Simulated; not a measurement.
# Y2Bi2O8, PBE: a self-consistent calculation at fixed positions

Program: an electronic-structure code (development build), plane waves with its own PAW datasets. The cell is a known structure type with other elements put in, then strained and with its atoms displaced. It was generated, and needn't be a real material.

## Input

Lengths are in Å, energies in eV and positions fractional. Keys for the starting density, mixing and convergence are left out.

```yaml
crystal:
  lattice:
    - [0.010262, 5.534656, 0.004034]
    - [5.549516, 0.010262, 0.017101]
    - [2.760846, 2.767967, -6.151295]
  atoms:
    - { symbol: "Y", position: [0.883804, 0.622801, 0.752543] }
    - { symbol: "Y", position: [0.122233, 0.375901, 0.251765] }
    - { symbol: Bi, position: [0.367117, 0.123591, 0.759949] }
    - { symbol: Bi, position: [0.623977, 0.881382, 0.24906] }
    - { symbol: O, position: [0.224519, 0.34837, 0.586383] }
    - { symbol: O, position: [0.84363, 0.188706, 0.090365] }
    - { symbol: O, position: [0.699183, 0.067065, 0.582832] }
    - { symbol: O, position: [0.571419, 0.718015, 0.085054] }
    - { symbol: O, position: [0.778717, 0.647097, 0.420298] }
    - { symbol: O, position: [0.14579, 0.797404, 0.916595] }
    - { symbol: O, position: [0.304397, 0.932899, 0.415298] }
    - { symbol: O, position: [0.429578, 0.284719, 0.912416] }
kpoints:
  mp_grid: { grid: [4, 4, 3], shift: [0.5, 0.5, 0.5] }
magnetization:
  spin_polarized: false
scf:
  occupations: { method: fermi_dirac }
  lower_state_search: "off"
hamiltonian:
  pseudopotentials: { kind: paw }
  xc: pbe
basis:
  ecutwfc: 420
```

## Result

- Free energy: -37026.2912 eV per cell, -3085.5243 eV per atom (its zero depends on the PAW datasets)
- Energy extrapolated to zero smearing: -37026.2912 eV per cell
- Valence electrons: 100
- k-points at the start of the run: 24
- Spin: not polarised

Electrons near each atom are the smooth valence density's integral over a sphere (radii in Å: Y 1.40, Bi 1.40, O 0.95). The spheres may overlap, only waves up to 11 Å⁻¹ are summed, and the values aren't ionic charges.

| Atom | Electrons |
|---|---|
| Y 1 | 8.46 |
| Y 2 | 8.46 |
| Bi 3 | 14.21 |
| Bi 4 | 14.32 |
| O 5 | 5.77 |
| O 6 | 5.81 |
| O 7 | 5.69 |
| O 8 | 5.75 |
| O 9 | 5.71 |
| O 10 | 5.74 |
| O 11 | 5.77 |
| O 12 | 5.80 |

Long-wave Fourier components of the smooth valence density, as its integral over the cell times exp(-iG·r), in electrons:

| h k l | d, Å | Re | Im |
|---|---|---|---|
| 0 0 1 | 6.162 | 0.59 | -0.01 |
| 0 1 0 | 5.072 | 10.2 | -0.18 |
| 1 0 0 | 5.051 | -9.52 | -0.35 |
| 0 1 1 | 5.048 | 10.2 | -0.73 |
| 1 0 1 | 5.046 | 11.0 | 0.30 |
| 1 1 1 | 3.926 | -0.69 | 0.36 |
| 1 -1 0 | 3.912 | -0.14 | 0.02 |
| 1 1 0 | 3.319 | -29.1 | 0.65 |
| 0 1 -1 | 3.312 | -11.0 | 0.68 |
| 1 -1 1 | 3.307 | 29.5 | 0.40 |
| 1 1 2 | 3.303 | 28.9 | -1.18 |
| 1 0 -1 | 3.301 | -12.6 | -0.80 |
| 1 -1 -1 | 3.297 | -29.0 | -1.34 |
| 1 0 2 | 3.296 | 12.3 | 0.31 |

This state isn't known to be the ground state.
